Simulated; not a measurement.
# Cu2Te2Na2, LDA with spin-orbit coupling: a self-consistent calculation at fixed positions

Program: an electronic-structure code (development build), plane waves with its own PAW datasets. The cell is a crystal's, with a point defect. It was generated, and needn't be a real material.

## Input

Lengths are in Å, energies in eV and positions fractional. Keys for the starting density, mixing and convergence are left out.

```yaml
crystal:
  lattice:
    - [4.468, 0.002319, -0.080376]
    - [0.002319, 4.485298, 0.038605]
    - [-0.130474, 0.062666, 7.318332]
  atoms:
    - { symbol: Cu, position: [0.784954, 0.187092, 0.51295], spin: 1, spin_axis: [-0.01782, 0.00856, 0.9998] }
    - { symbol: Cu, position: [0.260871, 0.799366, 0.491983], spin: 1, spin_axis: [-0.01782, 0.00856, 0.9998] }
    - { symbol: Te, position: [0.227748, 0.240792, 0.155937] }
    - { symbol: Na, position: [0.793056, 0.669956, 0.813919] }
    - { symbol: Te, position: [0.178007, 0.266993, 0.709727] }
    - { symbol: Na, position: [0.727903, 0.745108, 0.253259] }
kpoints:
  mp_grid: { grid: [4, 4, 3], shift: [0.0, 0.0, 0.5] }
magnetization:
  noncollinear: true
  spin_orbit: true
scf:
  occupations: { method: fermi_dirac }
hamiltonian:
  pseudopotentials: { kind: paw_fr }
  xc: lda
basis:
  ecutwfc: 420
```

## Result

- Free energy: -29704.4867 eV per cell, -4950.7478 eV per atom (its zero depends on the PAW datasets)
- Energy extrapolated to zero smearing: -29704.4580 eV per cell
- Valence electrons: 88
- k-points at the start of the run: 48
- Spin: spinor wavefunctions, with every site's spin moment under 0.01 μB

Electrons near each atom are the smooth valence density's integral over a sphere (radii in Å: Cu 1.40, Te 1.40, Na 1.40). The spheres may overlap, only waves up to 11 Å⁻¹ are summed, and the values aren't ionic charges.

| Atom | Electrons |
|---|---|
| Cu 1 | 18.48 |
| Cu 2 | 18.23 |
| Te 3 | 14.05 |
| Na 4 | 8.33 |
| Te 5 | 14.27 |
| Na 6 | 8.34 |

Long-wave Fourier components of the smooth valence density, as the integral over the cell of the density times exp(-iG·r), in electrons:

| h k l | d, Å | Re | Im |
|---|---|---|---|
| 0 0 1 | 7.314 | -28.5 | 1.78 |
| 0 1 0 | 4.485 | 7.06 | -9.88 |
| 1 0 0 | 4.466 | 10.6 | -8.84 |
| 1 0 -1 | 3.874 | -1.18 | -7.49 |
| 0 1 1 | 3.853 | -6.82 | -6.24 |
| 0 1 -1 | 3.794 | -16.5 | 2.70 |
| 1 0 1 | 3.752 | -2.75 | 5.76 |
| 0 0 2 | 3.657 | 5.25 | -11.1 |
| 1 1 0 | 3.167 | -3.56 | -10.9 |
| 1 -1 0 | 3.162 | 2.93 | 7.07 |
| 1 -1 -1 | 2.943 | 30.5 | -4.97 |
| 1 1 -1 | 2.920 | -33.9 | 1.89 |
| 1 1 1 | 2.892 | -31.1 | 2.22 |
| 1 0 -2 | 2.880 | 11.2 | 1.71 |

This state isn't known to be the ground state.
